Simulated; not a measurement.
# Zn6CdTi, a composed functional: a self-consistent calculation at fixed positions

Program: an electronic-structure code (development build), plane waves with its own PAW datasets. The cell is a known structure type with other elements put in, at an estimated volume. It was generated, and needn't be a real material.

## Input

Lengths are in Å, energies in eV and positions fractional. Keys for the starting density, mixing and convergence are left out.

```yaml
crystal:
  lattice:
    - [5.653169, 0.0, 0.0]
    - [-2.826584, 4.895792, 0.0]
    - [-2.826584, 1.631931, 4.98871]
  atoms:
    - { symbol: Zn, position: [0.385, 0.96, 0.21] }
    - { symbol: Zn, position: [0.04, 0.215, 0.21] }
    - { symbol: Zn, position: [0.785, 0.615, 0.21] }
    - { symbol: Zn, position: [0.615, 0.04, 0.79] }
    - { symbol: Zn, position: [0.96, 0.785, 0.79] }
    - { symbol: Zn, position: [0.215, 0.385, 0.79] }
    - { symbol: Cd, position: [0.0, 0.0, 0.0] }
    - { symbol: Ti, position: [0.5, 0.5, 0.5] }
kpoints:
  mp_grid: { grid: [2, 2, 2], shift: [0, 0, 0] }
magnetization:
  spin_polarized: false
scf:
  occupations: { method: fermi_dirac }
hamiltonian:
  pseudopotentials: { kind: paw }
  xc:
    exchange: hjs_pbesol
    correlation: pbesol
    exx: { coeff: 0.323, omega: 0.285 }
basis:
  ecutwfc: 420
```

## Result

The hybrid ran on the mesh above. Its free energy and density were then corrected to a 4×4×4 mesh, by adding the change that a PBEsol run showed between the two meshes.

- Free energy: -30448.8954 eV per cell, -3806.1119 eV per atom (its zero depends on the PAW datasets)
- Valence electrons: 104
- k-points at the start of the run: 4
- Spin: not polarised

Electrons near each atom are the smooth valence density's integral over a sphere (radii in Å: Zn 1.40, Cd 1.40, Ti 1.40). The spheres may overlap, only waves up to 11 Å⁻¹ are summed, and the values aren't ionic charges.

| Atom | Electrons |
|---|---|
| Zn 1 | 11.90 |
| Zn 2 | 11.90 |
| Zn 3 | 11.90 |
| Zn 4 | 11.90 |
| Zn 5 | 11.90 |
| Zn 6 | 11.90 |
| Cd 7 | 21.18 |
| Ti 8 | 10.85 |

Long-wave Fourier components of the smooth valence density, as its integral over the cell times exp(-iG·r), in electrons:

| h k l | d, Å | Re | Im |
|---|---|---|---|
| 0 0 1 | 4.989 | 22.7 | 0.00 |
| 0 1 0 | 4.653 | 16.1 | 0.00 |
| 1 0 0 | 4.653 | 16.1 | 0.00 |
| 1 -1 -1 | 4.653 | 16.1 | 0.00 |
| 0 1 1 | 4.097 | 25.7 | 0.00 |
| 1 -1 0 | 4.097 | 25.7 | 0.00 |
| 1 0 -1 | 4.097 | 25.7 | 0.00 |
| 0 1 -1 | 2.973 | 23.3 | 0.00 |
| 1 0 1 | 2.973 | 23.3 | 0.00 |
| 1 -1 -2 | 2.973 | 23.3 | 0.00 |
| 1 1 0 | 2.827 | -3.22 | 0.00 |
| 1 -2 -1 | 2.827 | -3.22 | 0.00 |
| 2 -1 -1 | 2.827 | -3.22 | 0.00 |
| 0 1 2 | 2.554 | -0.68 | 0.00 |

This state isn't known to be the ground state.
